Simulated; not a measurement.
# Se4Cu3V, r2SCAN with spin-orbit coupling: a self-consistent calculation at fixed positions

Program: an electronic-structure code (development build), plane waves with its own PAW datasets. The cell is a crystal's, with a point defect. It was generated, and needn't be a real material.

## Input

Lengths are in Å, energies in eV and positions fractional. Keys for the starting density, mixing and convergence are left out.

```yaml
crystal:
  lattice:
    - [5.592219, 0.022523, -0.150897]
    - [0.022523, 5.480535, 0.11537]
    - [-0.150897, 0.11537, 5.13926]
  atoms:
    - { symbol: Se, position: [0.005825, 0.501233, 0.477353] }
    - { symbol: Cu, position: [0.475025, 0.029231, 0.468279], spin: 1, spin_axis: [-0.02934, 0.02243, 0.99932] }
    - { symbol: Cu, position: [0.50901, 0.487404, 0.000892], spin: 1, spin_axis: [-0.02934, 0.02243, 0.99932] }
    - { symbol: V, position: [0.510317, 0.534293, 0.531573], spin: 2, spin_axis: [-0.02934, 0.02243, 0.99932] }
    - { symbol: Se, position: [0.236962, 0.245114, 0.300228] }
    - { symbol: Se, position: [0.263144, 0.778676, 0.776627] }
    - { symbol: Se, position: [0.700591, 0.736842, 0.193687] }
    - { symbol: Cu, position: [0.774248, 0.268882, 0.71966], spin: 1, spin_axis: [-0.02934, 0.02243, 0.99932] }
kpoints:
  mp_grid: { grid: [3, 4, 4], shift: [0.0, 0.0, 0.0] }
magnetization:
  noncollinear: true
  spin_orbit: true
scf:
  occupations: { method: gaussian, width: 0.0616 }
hamiltonian:
  pseudopotentials: { kind: paw_fr }
  xc: r2scan
total_charge: 1
basis:
  ecutwfc: 500
```

## Result

- Free energy: -44710.0105 eV per cell, -5588.7513 eV per atom (its zero depends on the PAW datasets)
- Energy extrapolated to zero smearing: -44710.0074 eV per cell
- Valence electrons: 133
- k-points at the start of the run: 48
- Spin: spinor wavefunctions
- Total spin moment of the cell: about (0.0, 0.0, 1.3) μB

Electrons near each atom are the smooth valence density's integral over a sphere (radii in Å: Se 1.40, Cu 1.40, V 1.40). The spheres may overlap, only waves up to 11 Å⁻¹ are summed, and the values aren't ionic charges. The spin moments are the program's own, under a smooth weight round each atom that overlaps its neighbours', so an atom can show some of a neighbour's spin and they needn't add up to the total.

| Atom | Electrons | Spin moment (x, y, z), μB |
|---|---|---|
| Se 1 | 15.38 | 0.00, 0.00, -0.01 |
| Cu 2 | 19.22 | 0.00, 0.00, 0.01 |
| Cu 3 | 19.20 | 0.00, 0.00, -0.01 |
| V 4 | 12.51 | -0.03, 0.03, 1.18 |
| Se 5 | 15.84 | 0.00, 0.00, 0.00 |
| Se 6 | 15.09 | 0.00, 0.00, 0.00 |
| Se 7 | 15.48 | 0.00, 0.00, -0.04 |
| Cu 8 | 18.67 | 0.00, 0.00, 0.07 |

Long-wave Fourier components of the smooth valence density, as its integral over the cell times exp(-iG·r), in electrons:

| h k l | d, Å | Re | Im |
|---|---|---|---|
| 1 0 0 | 5.585 | -33.5 | 1.02 |
| 0 1 0 | 5.476 | -25.3 | -5.54 |
| 0 0 1 | 5.130 | -24.3 | 1.13 |
| 1 1 0 | 3.930 | 0.59 | -15.1 |
| 1 -1 0 | 3.891 | -5.85 | -3.14 |
| 1 0 -1 | 3.889 | -0.82 | 2.66 |
| 0 1 1 | 3.829 | -7.18 | 10.4 |
| 1 0 1 | 3.676 | -9.99 | 9.30 |
| 0 1 -1 | 3.664 | -12.1 | 14.8 |
| 1 -1 -1 | 3.211 | 30.3 | 42.7 |
| 1 1 -1 | 3.132 | 29.0 | -49.8 |
| 1 1 1 | 3.107 | 33.2 | 51.6 |
| 1 -1 1 | 3.000 | 34.2 | -37.7 |
| 2 0 0 | 2.793 | 3.23 | -0.93 |

This state isn't known to be the ground state.
